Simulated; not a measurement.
# Cl4Se4, PBE: a self-consistent calculation at fixed positions

Program: an electronic-structure code (development build), plane waves with its own PAW datasets. The cell is a known structure type with other elements put in, at an estimated volume. It was generated, and needn't be a real material.

## Input

Lengths are in Å, energies in eV and positions fractional. Keys for the starting density, mixing and convergence are left out.

```yaml
crystal:
  lattice:
    - [-13.622841, 0.0, 0.0]
    - [0.0, -3.427422, 2.648325]
    - [0.0, 3.427422, 2.648325]
  atoms:
    - { symbol: Cl, position: [0.83814, 0.94333, 0.05667] }
    - { symbol: Cl, position: [0.16186, 0.05667, 0.94333] }
    - { symbol: Cl, position: [0.66186, 0.44333, 0.55667] }
    - { symbol: Cl, position: [0.33814, 0.55667, 0.44333] }
    - { symbol: Se, position: [0.9532, 0.1903, 0.4087] }
    - { symbol: Se, position: [0.0468, 0.4087, 0.1903] }
    - { symbol: Se, position: [0.5468, 0.6903, 0.9087] }
    - { symbol: Se, position: [0.4532, 0.9087, 0.6903] }
kpoints:
  mp_grid: { grid: [2, 4, 4], shift: [0.0, 0.5, 0.5] }
magnetization:
  spin_polarized: false
scf:
  occupations: { method: fermi_dirac }
  lower_state_search: "off"
hamiltonian:
  pseudopotentials: { kind: paw }
  xc: pbe
basis:
  ecutwfc: 420
```

## Result

- Free energy: -26194.0910 eV per cell, -3274.2614 eV per atom (its zero depends on the PAW datasets)
- Energy extrapolated to zero smearing: -26194.0910 eV per cell
- Valence electrons: 92
- k-points at the start of the run: 12
- Spin: not polarised

Electrons near each atom are the smooth valence density's integral over a sphere (radii in Å: Cl 1.28, Se 1.40). The spheres may overlap, only waves up to 11 Å⁻¹ are summed, and the values aren't ionic charges.

| Atom | Electrons |
|---|---|
| Cl 1 | 6.17 |
| Cl 2 | 6.17 |
| Cl 3 | 6.17 |
| Cl 4 | 6.17 |
| Se 5 | 15.44 |
| Se 6 | 15.44 |
| Se 7 | 15.44 |
| Se 8 | 15.44 |

Long-wave Fourier components of the smooth valence density, as the integral over the cell of the density times exp(-iG·r), in electrons:

| h k l | d, Å | Re | Im |
|---|---|---|---|
| 2 0 0 | 6.811 | 37.4 | 0.00 |
| 1 0 1 | 4.006 | -2.07 | -35.3 |
| 1 0 -1 | 4.006 | -2.07 | 35.3 |
| 1 1 0 | 4.006 | -2.07 | -35.3 |
| 1 -1 0 | 4.006 | -2.07 | 35.3 |
| 2 0 1 | 3.570 | 0.22 | -15.7 |
| 2 0 -1 | 3.570 | -0.22 | -15.7 |
| 2 1 0 | 3.570 | -0.22 | 15.7 |
| 2 -1 0 | 3.570 | 0.22 | 15.7 |
| 0 1 -1 | 3.427 | 21.6 | 0.00 |
| 4 0 0 | 3.406 | 8.16 | 0.00 |
| 1 1 -1 | 3.324 | -21.6 | 0.00 |
| 1 -1 1 | 3.324 | 21.6 | 0.00 |
| 3 1 0 | 3.080 | -20.1 | -20.6 |

This state isn't known to be the ground state.
